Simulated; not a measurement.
# GdAs, PBE +U with spin-orbit coupling: a self-consistent calculation at fixed positions

Program: an electronic-structure code (development build), plane waves with its own PAW datasets. The cell is a known structure type with other elements put in, at an estimated volume. It was generated, and needn't be a real material.

## Input

Lengths are in Å, energies in eV and positions fractional. Keys for the starting density, mixing and convergence are left out.

```yaml
crystal:
  lattice:
    - [0.0, 2.87195361, 2.87195361]
    - [2.87195361, 0.0, 2.87195361]
    - [2.87195361, 2.87195361, 0.0]
  atoms:
    - { symbol: Gd, position: [0.0, 0.0, 0.0] }
    - { symbol: As, position: [0.5, 0.5, 0.5] }
kpoints:
  mp_grid: { grid: [5, 5, 5], shift: [0.0, 0.0, 0.0] }
magnetization:
  noncollinear: true
  spin_orbit: true
scf:
  occupations: { method: gaussian, width: 0.0554 }
hamiltonian:
  pseudopotentials: { kind: paw_fr }
  xc: pbe
  hubbard:
    projectors: all-electron-ortho-atomic
    sites: [{ species: Gd, l: f, u: 6.46, j: 0.42 }]
basis:
  ecutwfc: 420
```

## Result

- Free energy: -14194.6963 eV per cell, -7097.3481 eV per atom (its zero depends on the PAW datasets)
- Energy extrapolated to zero smearing: -14194.6912 eV per cell
- Valence electrons: 33
- k-points at the start of the run: 63 (the crystal's symmetry wasn't imposed)
- Spin: spinor wavefunctions, with every site's spin moment under 0.01 μB

Electrons near each atom are the smooth valence density's integral over a sphere (radii in Å: Gd 1.40, As 1.40). The spheres may overlap, only waves up to 11 Å⁻¹ are summed, and the values aren't ionic charges.

| Atom | Electrons |
|---|---|
| Gd 1 | 15.87 |
| As 2 | 14.28 |

Eigenvalues of the Hubbard occupation matrices (spin and orbital together):

- Gd 1 4f: 0.00 0.00 0.00 0.00 0.00 0.00 0.70 0.70 0.99 0.99 0.99 0.99 1.00 1.00

Long-wave Fourier components of the smooth valence density, as its integral over the cell times exp(-iG·r), in electrons:

| h k l | d, Å | Re | Im |
|---|---|---|---|
| 0 0 1 | 3.316 | 0.59 | 0.00 |
| 0 1 0 | 3.316 | 0.59 | 0.00 |
| 1 0 0 | 3.316 | 0.59 | 0.00 |
| 1 1 1 | 3.316 | 0.60 | 0.00 |
| 0 1 1 | 2.872 | 19.9 | 0.00 |
| 1 0 1 | 2.872 | 19.9 | 0.00 |
| 1 1 0 | 2.872 | 19.9 | 0.00 |
| 1 2 1 | 2.031 | 14.0 | 0.00 |
| 2 1 1 | 2.031 | 14.0 | 0.00 |
| 0 1 -1 | 2.031 | 14.0 | 0.00 |
| 1 0 -1 | 2.031 | 14.0 | 0.00 |
| 1 1 2 | 2.031 | 14.0 | 0.00 |
| 1 -1 0 | 2.031 | 14.0 | 0.00 |
| 1 1 -1 | 1.732 | -0.91 | 0.00 |

A later search on this cell and these settings reached a state 3379 meV per atom lower, so the state above isn't the ground state.
